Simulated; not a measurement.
# Mn3Nb3F18, a composed functional +U: a self-consistent calculation at fixed positions

Program: an electronic-structure code (development build), plane waves with its own PAW datasets. The cell is a slab in vacuum. It was generated, and needn't be a real material.

## Input

Lengths are in Å, energies in eV and positions fractional. Keys for the starting density, mixing and convergence are left out.

```yaml
crystal:
  lattice:
    - [5.609946, 0.0, 0.0]
    - [-0.056011, 5.308337, 0.0]
    - [0.0, 0.0, 21.086251]
  atoms:
    - { symbol: Mn, position: [0.175774, 0.153509, 0.131123], spin: 4.5 }
    - { symbol: Mn, position: [0.736246, 0.6545, 0.312432], spin: 4.5 }
    - { symbol: Mn, position: [0.290514, 0.181464, 0.492271], spin: 4.5 }
    - { symbol: Nb, position: [0.702811, 0.663888, 0.133249], spin: 1.0 }
    - { symbol: Nb, position: [0.230021, 0.157876, 0.30807], spin: 1.0 }
    - { symbol: Nb, position: [0.795536, 0.680016, 0.493751], spin: 1.0 }
    - { symbol: F, position: [0.158349, 0.26285, 0.034573], spin: 0.0 }
    - { symbol: F, position: [0.70789, 0.754555, 0.217092], spin: 0.0 }
    - { symbol: F, position: [0.258753, 0.258477, 0.398514], spin: 0.0 }
    - { symbol: F, position: [0.886507, 0.344976, 0.149739], spin: 0.0 }
    - { symbol: F, position: [0.435724, 0.889107, 0.329464], spin: 0.0 }
    - { symbol: F, position: [0.988036, 0.371173, 0.514116], spin: 0.0 }
    - { symbol: F, position: [0.964738, 0.835156, 0.109073], spin: 0.0 }
    - { symbol: F, position: [0.510675, 0.347785, 0.293935], spin: 0.0 }
    - { symbol: F, position: [0.070736, 0.869593, 0.474859], spin: 0.0 }
    - { symbol: F, position: [0.653716, 0.553804, 0.038024], spin: 0.0 }
    - { symbol: F, position: [0.225287, 0.056957, 0.225862], spin: 0.0 }
    - { symbol: F, position: [0.781243, 0.570166, 0.400425], spin: 0.0 }
    - { symbol: F, position: [0.490845, 0.953122, 0.112432], spin: 0.0 }
    - { symbol: F, position: [0.038346, 0.448025, 0.290192], spin: 0.0 }
    - { symbol: F, position: [0.600517, 0.970158, 0.474689], spin: 0.0 }
    - { symbol: F, position: [0.399902, 0.473151, 0.143817], spin: 0.0 }
    - { symbol: F, position: [0.942378, 0.970554, 0.328398], spin: 0.0 }
    - { symbol: F, position: [0.510987, 0.471067, 0.506751], spin: 0.0 }
kpoints:
  mp_grid: { grid: [3, 4, 1], shift: [0.5, 0.0, 0.0] }
magnetization:
  spin_polarized: true
scf:
  occupations: { method: fermi_dirac }
hamiltonian:
  pseudopotentials: { kind: paw }
  xc: { exchange: r2scan, correlation: pbe }
  hubbard:
    projectors: all-electron-ortho-atomic
    sites: [{ species: Nb, l: d, u_eff: 1.66 }]
basis:
  ecutwfc: 500
```

## Result

- Free energy: -39988.2331 eV per cell, -1666.1764 eV per atom (its zero depends on the PAW datasets)
- Energy extrapolated to zero smearing: -39988.1916 eV per cell
- Valence electrons: 210
- k-points at the start of the run: 7
- Spin: collinear

Electrons near each atom are the smooth valence density's integral over a sphere (radii in Å: Mn 1.40, Nb 1.40, F 0.96). The spheres may overlap, only waves up to 11 Å⁻¹ are summed, and the values aren't ionic charges. The spin moments are the program's own, from other spheres that don't overlap.

| Atom | Electrons | Spin moment, μB |
|---|---|---|
| Mn 1 | 14.18 | 3.99 |
| Mn 2 | 14.32 | 4.03 |
| Mn 3 | 14.17 | 4.08 |
| Nb 4 | 12.02 | 0.13 |
| Nb 5 | 12.47 | -0.37 |
| Nb 6 | 11.91 | -0.81 |
| F 7 | 6.65 | 0.04 |
| F 8 | 6.86 | 0.01 |
| F 9 | 6.82 | 0.04 |
| F 10 | 6.80 | 0.02 |
| F 11 | 6.84 | 0.01 |
| F 12 | 6.81 | 0.01 |
| F 13 | 6.85 | 0.01 |
| F 14 | 6.85 | 0.00 |
| F 15 | 6.85 | 0.00 |
| F 16 | 6.64 | -0.01 |
| F 17 | 6.88 | 0.01 |
| F 18 | 6.81 | 0.03 |
| F 19 | 6.77 | 0.02 |
| F 20 | 6.83 | 0.01 |
| F 21 | 6.82 | 0.00 |
| F 22 | 6.79 | 0.02 |
| F 23 | 6.83 | 0.01 |
| F 24 | 6.84 | 0.01 |

Long-wave Fourier components of the smooth valence density, as the integral over the cell of the density times exp(-iG·r), in electrons:

| h k l | d, Å | Re | Im |
|---|---|---|---|
| 0 0 1 | 21.086 | -32.9 | -119 |
| 0 0 2 | 10.543 | 15.0 | -8.81 |
| 0 0 3 | 7.029 | -34.6 | -27.5 |
| 1 0 0 | 5.610 | 2.77 | -0.26 |
| 1 0 1 | 5.421 | 1.06 | -1.99 |
| 1 0 -1 | 5.421 | -0.09 | 0.61 |
| 0 1 0 | 5.308 | -4.53 | -7.63 |
| 0 0 4 | 5.272 | 9.83 | -25.6 |
| 0 1 1 | 5.148 | -0.81 | -1.17 |
| 0 1 -1 | 5.148 | -0.41 | 2.77 |
| 1 0 2 | 4.952 | -1.11 | -3.19 |
| 1 0 -2 | 4.952 | 2.19 | -0.17 |
| 0 1 2 | 4.741 | -8.26 | -5.28 |
| 0 1 -2 | 4.741 | -2.78 | -7.71 |

This state isn't known to be the ground state.
